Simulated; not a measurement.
# Zr2Si2O8, revPBE: a self-consistent calculation at fixed positions

Program: an electronic-structure code (development build), plane waves with its own PAW datasets. The cell is strained, with displaced atoms. It was generated, and needn't be a real material.

## Input

Lengths are in Å, energies in eV and positions fractional. Keys for the starting density, mixing and convergence are left out.

```yaml
crystal:
  lattice:
    - [-0.004689, 4.836899, 0.06986]
    - [4.757897, -0.004689, 0.007396]
    - [2.368276, 2.337443, -5.346704]
  atoms:
    - { symbol: Zr, position: [0.507264, 0.512911, 0.005184] }
    - { symbol: Zr, position: [0.226195, 0.771319, 0.484114] }
    - { symbol: Si, position: [0.974839, 0.04003, 0.985431] }
    - { symbol: Si, position: [0.770532, 0.203979, 0.504365] }
    - { symbol: O, position: [0.193182, 0.336059, 0.803936] }
    - { symbol: O, position: [0.115961, 0.201386, 0.321028] }
    - { symbol: O, position: [0.920697, 0.833649, 0.830047] }
    - { symbol: O, position: [0.559759, 0.508261, 0.314268] }
    - { symbol: O, position: [0.513491, 0.918244, 0.676525] }
    - { symbol: O, position: [0.6224, 0.033173, 0.1887] }
    - { symbol: O, position: [0.845581, 0.423878, 0.676929] }
    - { symbol: O, position: [0.156302, 0.759666, 0.201054] }
kpoints:
  mp_grid: { grid: [4, 4, 4], shift: [0.0, 0.5, 0.0] }
magnetization:
  spin_polarized: false
scf:
  occupations: { method: gaussian, width: 0.2873 }
  lower_state_search: "off"
hamiltonian:
  pseudopotentials: { kind: paw }
  xc: revpbe
basis:
  ecutwfc: 420
```

## Result

- Free energy: -14214.2922 eV per cell, -1184.5243 eV per atom (its zero depends on the PAW datasets)
- Energy extrapolated to zero smearing: -14214.2922 eV per cell
- Valence electrons: 80
- k-points at the start of the run: 32
- Spin: not polarised

Electrons near each atom are the smooth valence density's integral over a sphere (radii in Å: Zr 1.40, Si 1.40, O 0.95). The spheres may overlap, only waves up to 11 Å⁻¹ are summed, and the values aren't ionic charges.

| Atom | Electrons |
|---|---|
| Zr 1 | 10.04 |
| Zr 2 | 10.44 |
| Si 3 | 6.20 |
| Si 4 | 5.54 |
| O 5 | 5.93 |
| O 6 | 5.90 |
| O 7 | 5.86 |
| O 8 | 5.73 |
| O 9 | 5.89 |
| O 10 | 5.85 |
| O 11 | 5.78 |
| O 12 | 5.79 |

Long-wave Fourier components of the smooth valence density, as the integral over the cell of the density times exp(-iG·r), in electrons:

| h k l | d, Å | Re | Im |
|---|---|---|---|
| 0 0 1 | 5.384 | -1.22 | -1.40 |
| 1 0 0 | 4.460 | -2.35 | -5.38 |
| 1 0 1 | 4.364 | -8.87 | 10.8 |
| 0 1 0 | 4.357 | -2.90 | 5.93 |
| 0 1 1 | 4.347 | -3.04 | -3.71 |
| 1 -1 0 | 3.395 | -0.02 | 1.62 |
| 1 1 1 | 3.388 | 1.30 | -4.05 |
| 1 0 -1 | 2.923 | 1.23 | -1.09 |
| 1 1 0 | 2.897 | 7.35 | -1.55 |
| 1 -1 -1 | 2.895 | 14.2 | 2.14 |
| 0 1 -1 | 2.870 | -3.07 | 0.15 |
| 0 1 2 | 2.861 | -1.02 | 1.11 |
| 1 -1 1 | 2.848 | 11.0 | 0.40 |
| 1 0 2 | 2.843 | 1.43 | 3.84 |

This state isn't known to be the ground state.
